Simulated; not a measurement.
# Te4Al2Cd, PBE: a self-consistent calculation at fixed positions

Program: an electronic-structure code (development build), plane waves with its own PAW datasets. The cell is a crystal's, with a point defect. It was generated, and needn't be a real material.

## Input

Lengths are in Å, energies in eV and positions fractional. Keys for the starting density, mixing and convergence are left out.

```yaml
crystal:
  lattice:
    - [0.003662, 5.909211, 0.005919]
    - [5.894487, 0.003662, -0.004178]
    - [2.953318, 2.950425, -5.99216]
  atoms:
    - { symbol: Te, position: [0.382262, 0.386581, 0.715426] }
    - { symbol: Te, position: [0.602346, 0.112731, 0.240031] }
    - { symbol: Al, position: [0.859289, 0.856614, 0.77159] }
    - { symbol: Te, position: [0.127057, 0.608017, 0.242022] }
    - { symbol: Cd, position: [0.988974, 0.040003, 0.01724] }
    - { symbol: Te, position: [0.768102, 0.286684, 0.500763] }
    - { symbol: Al, position: [0.487566, 0.513282, 0.002966] }
kpoints:
  mp_grid: { grid: [4, 4, 3], shift: [0.5, 0.5, 0.0] }
magnetization:
  spin_polarized: false
scf:
  occupations: { method: fermi_dirac }
  lower_state_search: "off"
hamiltonian:
  pseudopotentials: { kind: paw }
  xc: pbe
basis:
  ecutwfc: 420
```

## Result

- Free energy: -37243.5313 eV per cell, -5320.5045 eV per atom (its zero depends on the PAW datasets)
- Energy extrapolated to zero smearing: -37243.4872 eV per cell
- Valence electrons: 90
- k-points at the start of the run: 24
- Spin: not polarised

Electrons near each atom are the smooth valence density's integral over a sphere (radii in Å: Te 1.40, Al 1.40, Cd 1.40). The spheres may overlap, only waves up to 11 Å⁻¹ are summed, and the values aren't ionic charges.

| Atom | Electrons |
|---|---|
| Te 1 | 14.36 |
| Te 2 | 14.32 |
| Al 3 | 1.93 |
| Te 4 | 14.49 |
| Cd 5 | 19.10 |
| Te 6 | 14.55 |
| Al 7 | 2.31 |

Long-wave Fourier components of the smooth valence density, as the integral over the cell of the density times exp(-iG·r), in electrons:

| h k l | d, Å | Re | Im |
|---|---|---|---|
| 0 0 1 | 5.993 | 4.97 | -13.9 |
| 1 0 0 | 5.304 | 6.96 | 5.01 |
| 1 0 1 | 5.296 | 21.8 | -18.5 |
| 0 1 1 | 5.292 | 26.6 | 0.31 |
| 0 1 0 | 5.287 | 2.96 | -24.3 |
| 1 1 1 | 4.176 | 15.6 | 3.14 |
| 1 -1 0 | 4.171 | -5.85 | 4.88 |
| 1 -1 -1 | 3.427 | 20.8 | -24.5 |
| 1 1 0 | 3.427 | 22.8 | 25.5 |
| 1 1 2 | 3.425 | 32.6 | -40.0 |
| 1 -1 1 | 3.419 | 22.4 | 36.0 |
| 1 0 -1 | 3.313 | 8.85 | -0.04 |
| 0 1 2 | 3.309 | 13.2 | -7.19 |
| 1 0 2 | 3.307 | 19.0 | 18.3 |

This state isn't known to be the ground state.
